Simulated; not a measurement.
# HgVF4, a composed functional: a self-consistent calculation at fixed positions

Program: an electronic-structure code (development build), plane waves with its own PAW datasets. The cell is a known structure type with other elements put in, at an estimated volume. It was generated, and needn't be a real material.

## Input

Lengths are in Å, energies in eV and positions fractional. Keys for the starting density, mixing and convergence are left out.

```yaml
crystal:
  lattice:
    - [3.56206552, 0.0, 0.0]
    - [0.0, 3.56206552, 0.0]
    - [0.0, 0.0, 6.26776389]
  atoms:
    - { symbol: Hg, position: [0.5, 0.5, 0.5] }
    - { symbol: V, position: [0.0, 0.0, 0.0] }
    - { symbol: F, position: [0.5, 0.0, 0.0] }
    - { symbol: F, position: [0.0, 0.5, 0.0] }
    - { symbol: F, position: [0.0, 0.0, 0.2728] }
    - { symbol: F, position: [0.0, 0.0, 0.7272] }
kpoints:
  mp_grid: { grid: [5, 5, 3], shift: [0.0, 0.0, 0.5] }
magnetization:
  spin_polarized: false
scf:
  occupations: { method: fermi_dirac }
  lower_state_search: "off"
hamiltonian:
  pseudopotentials: { kind: paw }
  xc: { exchange: { pbe: 0.72, rpbe: 0.28 }, correlation: pbe }
basis:
  ecutwfc: 420
```

## Result

- Free energy: -19967.8605 eV per cell, -3327.9767 eV per atom (its zero depends on the PAW datasets)
- Energy extrapolated to zero smearing: -19967.7983 eV per cell
- Valence electrons: 61
- k-points at the start of the run: 12
- Spin: not polarised

Electrons near each atom are the smooth valence density's integral over a sphere (radii in Å: Hg 1.40, V 1.40, F 0.96). The spheres may overlap, only waves up to 11 Å⁻¹ are summed, and the values aren't ionic charges.

| Atom | Electrons |
|---|---|
| Hg 1 | 18.49 |
| V 2 | 15.47 |
| F 3 | 6.87 |
| F 4 | 6.87 |
| F 5 | 6.76 |
| F 6 | 6.76 |

Long-wave Fourier components of the smooth valence density, as its integral over the cell times exp(-iG·r), in electrons:

| h k l | d, Å | Re | Im |
|---|---|---|---|
| 0 0 1 | 6.268 | 4.78 | 0.00 |
| 0 1 0 | 3.562 | 6.64 | 0.00 |
| 1 0 0 | 3.562 | 6.64 | 0.00 |
| 0 0 2 | 3.134 | 21.9 | 0.00 |
| 0 1 1 | 3.097 | 19.7 | 0.00 |
| 0 1 -1 | 3.097 | 19.7 | 0.00 |
| 1 0 1 | 3.097 | 19.7 | 0.00 |
| 1 0 -1 | 3.097 | 19.7 | 0.00 |
| 1 1 0 | 2.519 | 17.8 | 0.00 |
| 1 -1 0 | 2.519 | 17.8 | 0.00 |
| 0 1 2 | 2.353 | -12.0 | 0.00 |
| 0 1 -2 | 2.353 | -12.0 | 0.00 |
| 1 0 2 | 2.353 | -12.0 | 0.00 |
| 1 0 -2 | 2.353 | -12.0 | 0.00 |

This state isn't known to be the ground state.
